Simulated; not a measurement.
# Ca2H8B2, PBE: a self-consistent calculation at fixed positions

Program: an electronic-structure code (development build), plane waves with its own PAW datasets. The cell is a known structure type with other elements put in, at an estimated volume. It was generated, and needn't be a real material.

## Input

Lengths are in Å, energies in eV and positions fractional. Keys for the starting density, mixing and convergence are left out.

```yaml
crystal:
  lattice:
    - [2.324956, 4.026937, 0.0]
    - [-2.324956, 4.026937, 0.0]
    - [0.0, 0.0, 6.281878]
  atoms:
    - { symbol: Ca, position: [0.0, 0.0, 0.5] }
    - { symbol: H, position: [0.5, 0.5, 0.2054] }
    - { symbol: H, position: [0.5, 0.0, 0.2054] }
    - { symbol: H, position: [0.0, 0.5, 0.2054] }
    - { symbol: H, position: [0.0, 0.5, 0.7946] }
    - { symbol: H, position: [0.5, 0.0, 0.7946] }
    - { symbol: H, position: [0.5, 0.5, 0.7946] }
    - { symbol: H, position: [0.3333, 0.3334, 0.5] }
    - { symbol: H, position: [0.6666, 0.6667, 0.5] }
    - { symbol: Ca, position: [0.0, 0.0, 0.0] }
    - { symbol: B, position: [0.3333, 0.3334, 0.0] }
    - { symbol: B, position: [0.6666, 0.6667, 0.0] }
kpoints:
  mp_grid: { grid: [5, 5, 3], shift: [0.0, 0.0, 0.0] }
magnetization:
  spin_polarized: false
scf:
  occupations: { method: fermi_dirac, width: 0.0156 }
  lower_state_search: "off"
hamiltonian:
  pseudopotentials: { kind: paw }
  xc: pbe
basis:
  ecutwfc: 420
```

## Result

- Free energy: -4062.9120 eV per cell, -338.5760 eV per atom (its zero depends on the PAW datasets)
- Energy extrapolated to zero smearing: -4062.9097 eV per cell
- Valence electrons: 34
- k-points at the start of the run: 18
- Spin: not polarised

Electrons near each atom are the smooth valence density's integral over a sphere (radii in Å: Ca 1.40, H 0.66, B 1.15). The spheres may overlap, only waves up to 11 Å⁻¹ are summed, and the values aren't ionic charges.

| Atom | Electrons |
|---|---|
| Ca 1 | 8.30 |
| H 2 | 0.55 |
| H 3 | 0.55 |
| H 4 | 0.55 |
| H 5 | 0.55 |
| H 6 | 0.55 |
| H 7 | 0.55 |
| H 8 | 0.54 |
| H 9 | 0.54 |
| Ca 10 | 8.59 |
| B 11 | 2.32 |
| B 12 | 2.32 |

Long-wave Fourier components of the smooth valence density, as its integral over the cell times exp(-iG·r), in electrons:

| h k l | d, Å | Re | Im |
|---|---|---|---|
| 0 0 1 | 6.282 | 4.55 | 0.00 |
| 0 1 0 | 4.027 | 9.23 | 0.00 |
| 1 0 0 | 4.027 | 9.23 | 0.00 |
| 1 1 0 | 4.027 | 9.23 | 0.00 |
| 0 1 1 | 3.390 | -1.05 | 0.00 |
| 0 1 -1 | 3.390 | -1.05 | 0.00 |
| 1 0 1 | 3.390 | -1.05 | 0.00 |
| 1 0 -1 | 3.390 | -1.05 | 0.00 |
| 1 1 1 | 3.390 | -1.05 | 0.00 |
| 1 1 -1 | 3.390 | -1.05 | 0.00 |
| 0 0 2 | 3.141 | 12.6 | 0.00 |
| 0 1 2 | 2.477 | 8.97 | 0.00 |
| 0 1 -2 | 2.477 | 8.97 | 0.00 |
| 1 0 2 | 2.477 | 8.97 | 0.00 |

This state isn't known to be the ground state.
